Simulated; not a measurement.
# FTa, PBE +U with spin-orbit coupling: a self-consistent calculation at fixed positions

Program: an electronic-structure code (development build), plane waves with its own PAW datasets. The cell is a known structure type with other elements put in, at an estimated volume. It was generated, and needn't be a real material.

## Input

Lengths are in Å, energies in eV and positions fractional. Keys for the starting density, mixing and convergence are left out.

```yaml
crystal:
  lattice:
    - [0.0, 2.492641, 2.492641]
    - [2.492641, 0.0, 2.492641]
    - [2.492641, 2.492641, 0.0]
  atoms:
    - { symbol: F, position: [0.0, 0.0, 0.0] }
    - { symbol: Ta, position: [0.5, 0.5, 0.5] }
kpoints:
  mp_grid: { grid: [6, 6, 6], shift: [0.0, 0.0, 0.0] }
magnetization:
  noncollinear: true
  spin_orbit: true
scf:
  occupations: { method: fermi_dirac }
hamiltonian:
  pseudopotentials: { kind: paw_fr }
  xc: pbe
  hubbard:
    projectors: all-electron-ortho-atomic
    sites: [{ species: Ta, l: d, u: 3.08, j: 0.83 }]
basis:
  ecutwfc: 420
```

## Result

- Free energy: -10758.1145 eV per cell, -5379.0573 eV per atom (its zero depends on the PAW datasets)
- Energy extrapolated to zero smearing: -10758.0828 eV per cell
- Valence electrons: 20
- k-points at the start of the run: 16
- Spin: spinor wavefunctions, with every site's spin moment under 0.01 μB

Electrons near each atom are the smooth valence density's integral over a sphere (radii in Å: F 0.96, Ta 1.40). The spheres may overlap, only waves up to 11 Å⁻¹ are summed, and the values aren't ionic charges.

| Atom | Electrons |
|---|---|
| F 1 | 6.70 |
| Ta 2 | 10.77 |

Eigenvalues of the Hubbard occupation matrices (spin and orbital together):

- Ta 2 5d: 0.12 0.12 0.12 0.12 0.20 0.20 0.70 0.70 0.70 0.70

Long-wave Fourier components of the smooth valence density, as its integral over the cell times exp(-iG·r), in electrons:

| h k l | d, Å | Re | Im |
|---|---|---|---|
| 0 0 1 | 2.878 | -0.93 | 0.00 |
| 0 1 0 | 2.878 | -0.93 | 0.00 |
| 1 0 0 | 2.878 | -0.93 | 0.00 |
| 1 1 1 | 2.878 | -0.93 | 0.00 |
| 0 1 1 | 2.493 | 9.81 | 0.00 |
| 1 0 1 | 2.493 | 9.81 | 0.00 |
| 1 1 0 | 2.493 | 9.81 | 0.00 |
| 1 2 1 | 1.763 | 6.13 | 0.00 |
| 2 1 1 | 1.763 | 6.13 | 0.00 |
| 0 1 -1 | 1.763 | 6.13 | 0.00 |
| 1 0 -1 | 1.763 | 6.13 | 0.00 |
| 1 1 2 | 1.763 | 6.13 | 0.00 |
| 1 -1 0 | 1.763 | 6.13 | 0.00 |
| 0 1 2 | 1.503 | 1.10 | 0.00 |

A later search on this cell and these settings reached a state 179 meV per atom lower, so the state above isn't the ground state.
